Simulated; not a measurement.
# SrVO3, PBE with spin-orbit coupling: a self-consistent calculation at fixed positions

Program: an electronic-structure code (development build), plane waves with its own PAW datasets. The cell is strained, with displaced atoms. It was generated, and needn't be a real material.

## Input

Lengths are in Å, energies in eV and positions fractional. Keys for the starting density, mixing and convergence are left out.

```yaml
crystal:
  lattice:
    - [3.738656, 0.104702, 0.061741]
    - [0.104702, 3.978154, -0.095902]
    - [0.061741, -0.095902, 3.931195]
  atoms:
    - { symbol: Sr, position: [0.506325, 0.52952, 0.493131] }
    - { symbol: V, position: [0.999318, 0.032736, 0.021874], spin: 2, spin_axis: [0.92221, 0.38551, 0.03029] }
    - { symbol: O, position: [0.527708, 0.005134, 0.975788] }
    - { symbol: O, position: [0.013563, 0.484943, 0.018259] }
    - { symbol: O, position: [0.987783, 0.01942, 0.489381] }
kpoints:
  mp_grid: { grid: [5, 5, 5], shift: [0.5, 0.5, 0.0] }
magnetization:
  noncollinear: true
  spin_orbit: true
scf:
  occupations: { method: gaussian, width: 0.0146 }
hamiltonian:
  pseudopotentials: { kind: paw_fr }
  xc: pbe
basis:
  ecutwfc: 420
```

## Result

- Free energy: -8165.5056 eV per cell, -1633.1011 eV per atom (its zero depends on the PAW datasets)
- Energy extrapolated to zero smearing: -8165.5055 eV per cell
- Valence electrons: 41
- k-points at the start of the run: 125
- Spin: spinor wavefunctions
- Total spin moment of the cell: about (0.3, 0.1, 0.0) μB

Electrons near each atom are the smooth valence density's integral over a sphere (radii in Å: Sr 1.40, V 1.40, O 0.95). The spheres may overlap, only waves up to 11 Å⁻¹ are summed, and the values aren't ionic charges. The spin moments are the program's own, under a smooth weight round each atom that overlaps its neighbours', so an atom can show some of a neighbour's spin and they needn't add up to the total.

| Atom | Electrons | Spin moment (x, y, z), μB |
|---|---|---|
| Sr 1 | 8.09 | 0.00, 0.00, 0.00 |
| V 2 | 13.69 | 0.26, 0.11, 0.01 |
| O 3 | 5.76 | 0.03, 0.01, 0.00 |
| O 4 | 5.72 | 0.02, 0.01, 0.00 |
| O 5 | 5.72 | 0.05, 0.02, 0.00 |

Long-wave Fourier components of the smooth valence density, as its integral over the cell times exp(-iG·r), in electrons:

| h k l | d, Å | Re | Im |
|---|---|---|---|
| 0 1 0 | 3.970 | 8.59 | -2.14 |
| 0 0 1 | 3.926 | 8.51 | -1.76 |
| 1 0 0 | 3.733 | 8.65 | 1.12 |
| 0 1 -1 | 2.864 | 7.90 | -2.44 |
| 1 1 0 | 2.798 | 7.58 | -1.88 |
| 1 0 1 | 2.753 | 7.51 | -2.38 |
| 0 1 1 | 2.724 | 7.00 | -2.37 |
| 1 0 -1 | 2.660 | 7.44 | 2.18 |
| 1 -1 0 | 2.647 | 7.09 | 4.30 |
| 1 1 -1 | 2.289 | -6.95 | 1.62 |
| 1 1 1 | 2.268 | -7.51 | -1.15 |
| 1 -1 1 | 2.256 | -6.84 | -0.01 |
| 1 -1 -1 | 2.139 | -6.69 | 2.59 |
| 0 2 0 | 1.985 | 16.1 | -3.39 |

This state isn't known to be the ground state.
